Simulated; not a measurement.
# Al, PBE: a self-consistent calculation at fixed positions

Program: an electronic-structure code (development build), plane waves with its own PAW datasets. The system is an isolated atom, molecule or cluster in a periodic box.

## Input

Lengths are in Å, energies in eV and positions fractional. Keys for the starting density, mixing and convergence are left out.

```yaml
crystal:
  lattice:
    - [6.911362, 0.0, 0.0]
    - [0.0, 8.616649, 0.0]
    - [0.0, 0.0, 7.644377]
  atoms:
    - { symbol: Al, position: [0.281453, 0.476573, 0.216618] }
kpoints:
  mp_grid: { grid: [1, 1, 1], shift: [0.0, 0.0, 0.0] }
magnetization:
  spin_polarized: false
scf:
  occupations: { method: fermi_dirac }
  lower_state_search: "off"
hamiltonian:
  pseudopotentials: { kind: paw }
  xc: pbe
basis:
  ecutwfc: 420
```

## Result

- Free energy: -533.9954 eV per cell, -533.9954 eV per atom (its zero depends on the PAW datasets)
- Energy extrapolated to zero smearing: -533.8652 eV per cell
- Valence electrons: 3
- k-points at the start of the run: 1
- Spin: not polarised

Electrons near each atom are the smooth valence density's integral over a sphere (radii in Å: Al 1.40). The spheres may overlap, only waves up to 11 Å⁻¹ are summed, and the values aren't ionic charges.

| Atom | Electrons |
|---|---|
| Al 1 | 1.54 |

Long-wave Fourier components of the smooth valence density, as its integral over the cell times exp(-iG·r), in electrons:

| h k l | d, Å | Re | Im |
|---|---|---|---|
| 0 1 0 | 8.617 | -2.30 | -0.34 |
| 0 0 1 | 7.644 | 0.47 | -2.18 |
| 1 0 0 | 6.911 | -0.42 | -2.11 |
| 0 1 1 | 5.718 | -0.61 | 1.64 |
| 0 1 -1 | 5.718 | -0.11 | -1.75 |
| 1 1 0 | 5.391 | 0.09 | 1.69 |
| 1 -1 0 | 5.391 | 0.57 | 1.59 |
| 1 0 1 | 5.127 | -1.62 | -0.02 |
| 1 0 -1 | 5.127 | 1.49 | -0.64 |
| 1 1 1 | 4.406 | 1.26 | 0.20 |
| 1 1 -1 | 4.406 | -1.24 | 0.33 |
| 1 -1 1 | 4.406 | 1.27 | -0.17 |
| 1 -1 -1 | 4.406 | -1.09 | 0.68 |
| 0 2 0 | 4.308 | 1.07 | 0.32 |

This state isn't known to be the ground state.
